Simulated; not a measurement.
# Sr6Pt4, r2SCAN: a self-consistent calculation at fixed positions

Program: an electronic-structure code (development build), plane waves with its own PAW datasets. The cell is a known structure type with other elements put in, at an estimated volume, with no exact symmetry. It was generated, and needn't be a real material.

## Input

Lengths are in Å, energies in eV and positions fractional. Keys for the starting density, mixing and convergence are left out.

```yaml
crystal:
  lattice:
    - [2.37751884, 4.08802338, 0.02311046]
    - [-2.27712843, 4.03006215, 0.11965148]
    - [-0.28868956, 0.24647277, 13.51447935]
  atoms:
    - { symbol: Sr, position: [0.007387, 0.015048, 0.248368] }
    - { symbol: Sr, position: [0.011058, 0.002204, 0.744956] }
    - { symbol: Pt, position: [0.350342, 0.317546, 0.139866] }
    - { symbol: Pt, position: [0.668804, 0.665192, 0.644868] }
    - { symbol: Pt, position: [0.33787, 0.316182, 0.356714] }
    - { symbol: Pt, position: [0.671535, 0.673329, 0.860403] }
    - { symbol: Sr, position: [0.349406, 0.346154, 0.931487] }
    - { symbol: Sr, position: [0.675249, 0.659226, 0.431392] }
    - { symbol: Sr, position: [0.32984, 0.34051, 0.567098] }
    - { symbol: Sr, position: [0.676728, 0.652995, 0.066985] }
kpoints:
  mp_grid: { grid: [5, 5, 2], shift: [0.5, 0.0, 0.0] }
magnetization:
  spin_polarized: false
scf:
  occupations: { method: fermi_dirac }
hamiltonian:
  pseudopotentials: { kind: paw }
  xc: r2scan
basis:
  ecutwfc: 500
```

## Result

- Free energy: -71483.1518 eV per cell, -7148.3152 eV per atom (its zero depends on the PAW datasets)
- Energy extrapolated to zero smearing: -71483.1128 eV per cell
- Valence electrons: 132
- k-points at the start of the run: 26
- Spin: not polarised

Electrons near each atom are the smooth valence density's integral over a sphere (radii in Å: Sr 1.40, Pt 1.40). The spheres may overlap, only waves up to 11 Å⁻¹ are summed, and the values aren't ionic charges.

| Atom | Electrons |
|---|---|
| Sr 1 | 8.16 |
| Sr 2 | 8.16 |
| Pt 3 | 17.18 |
| Pt 4 | 17.18 |
| Pt 5 | 17.17 |
| Pt 6 | 17.18 |
| Sr 7 | 8.30 |
| Sr 8 | 8.28 |
| Sr 9 | 8.28 |
| Sr 10 | 8.30 |

Long-wave Fourier components of the smooth valence density, as its integral over the cell times exp(-iG·r), in electrons:

| h k l | d, Å | Re | Im |
|---|---|---|---|
| 0 0 1 | 13.499 | 0.55 | 0.09 |
| 0 0 2 | 6.750 | -8.34 | -0.40 |
| 0 0 3 | 4.500 | 1.52 | -0.30 |
| 1 0 0 | 4.080 | -28.3 | 1.19 |
| 1 1 0 | 4.056 | -27.9 | -0.88 |
| 0 1 0 | 3.990 | -25.6 | -1.76 |
| 1 0 -1 | 3.927 | 25.4 | -0.12 |
| 1 1 1 | 3.924 | 26.7 | 1.25 |
| 1 0 1 | 3.885 | -28.0 | 2.09 |
| 0 1 1 | 3.885 | -29.7 | -1.26 |
| 1 1 -1 | 3.846 | -25.2 | 0.42 |
| 0 1 -1 | 3.771 | 28.4 | 1.95 |
| 1 1 2 | 3.534 | -12.0 | 0.00 |
| 1 0 -2 | 3.522 | -12.6 | 0.62 |

This state isn't known to be the ground state.
